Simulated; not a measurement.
# Ru6Hf2B8, PBE: a self-consistent calculation at fixed positions

Program: an electronic-structure code (development build), plane waves with its own PAW datasets. The cell is a known structure type with other elements put in, then strained and with its atoms displaced. It was generated, and needn't be a real material.

## Input

Lengths are in Å, energies in eV and positions fractional. Keys for the starting density, mixing and convergence are left out.

```yaml
crystal:
  lattice:
    - [7.860619, -0.195564, -0.035321]
    - [-4.099673, 6.597477, -0.135314]
    - [-0.016317, -0.081603, 3.587961]
  atoms:
    - { symbol: Ru, position: [0.076581, 0.332739, 0.227826] }
    - { symbol: Ru, position: [0.753019, 0.065795, 0.750887] }
    - { symbol: Ru, position: [0.65221, 0.732508, 0.2363] }
    - { symbol: Ru, position: [0.914275, 0.684387, 0.779125] }
    - { symbol: Ru, position: [0.254393, 0.931268, 0.24744] }
    - { symbol: Ru, position: [0.32269, 0.257048, 0.775659] }
    - { symbol: Hf, position: [0.324623, 0.669999, 0.7479] }
    - { symbol: Hf, position: [0.681012, 0.332515, 0.23391] }
    - { symbol: B, position: [0.999403, 0.003302, 0.982601] }
    - { symbol: B, position: [0.999346, 0.003581, 0.45836] }
    - { symbol: B, position: [0.383343, 0.418843, 0.242449] }
    - { symbol: B, position: [0.939654, 0.390639, 0.741747] }
    - { symbol: B, position: [0.548866, 0.944302, 0.306877] }
    - { symbol: B, position: [0.60564, 0.566707, 0.761815] }
    - { symbol: B, position: [0.052061, 0.608334, 0.268887] }
    - { symbol: B, position: [0.444302, 0.05785, 0.754224] }
kpoints:
  mp_grid: { grid: [3, 3, 5], shift: [0.0, 0.0, 0.5] }
magnetization:
  spin_polarized: false
scf:
  occupations: { method: fermi_dirac }
  lower_state_search: "off"
hamiltonian:
  pseudopotentials: { kind: paw }
  xc: pbe
basis:
  ecutwfc: 420
```

## Result

- Free energy: -67966.9211 eV per cell, -4247.9326 eV per atom (its zero depends on the PAW datasets)
- Energy extrapolated to zero smearing: -67966.7849 eV per cell
- Valence electrons: 172
- k-points at the start of the run: 23
- Spin: not polarised

Electrons near each atom are the smooth valence density's integral over a sphere (radii in Å: Ru 1.40, Hf 1.40, B 1.15). The spheres may overlap, only waves up to 11 Å⁻¹ are summed, and the values aren't ionic charges.

| Atom | Electrons |
|---|---|
| Ru 1 | 15.49 |
| Ru 2 | 15.46 |
| Ru 3 | 15.57 |
| Ru 4 | 15.41 |
| Ru 5 | 15.48 |
| Ru 6 | 15.60 |
| Hf 7 | 24.02 |
| Hf 8 | 24.00 |
| B 9 | 3.04 |
| B 10 | 2.92 |
| B 11 | 3.21 |
| B 12 | 2.97 |
| B 13 | 3.01 |
| B 14 | 3.16 |
| B 15 | 2.96 |
| B 16 | 2.94 |

Long-wave Fourier components of the smooth valence density, as its integral over the cell times exp(-iG·r), in electrons:

| h k l | d, Å | Re | Im |
|---|---|---|---|
| 1 -1 0 | 6.876 | -10.7 | 1.81 |
| 1 0 0 | 6.571 | -9.16 | -0.17 |
| 0 1 0 | 6.488 | -10.6 | 0.70 |
| 2 -1 0 | 3.926 | 10.9 | -1.01 |
| 1 -2 0 | 3.873 | 9.99 | -1.79 |
| 1 1 0 | 3.709 | 10.6 | -2.83 |
| 0 0 1 | 3.585 | 7.71 | -0.26 |
| 2 -2 0 | 3.438 | -25.8 | -0.91 |
| 2 0 0 | 3.285 | -34.2 | 1.16 |
| 0 2 0 | 3.244 | -30.2 | 0.53 |
| 0 1 -1 | 3.202 | 16.6 | -4.06 |
| 1 -1 1 | 3.199 | -15.1 | -0.27 |
| 1 0 -1 | 3.191 | -16.4 | 0.64 |
| 1 -1 -1 | 3.159 | 19.7 | -5.29 |

This state isn't known to be the ground state.
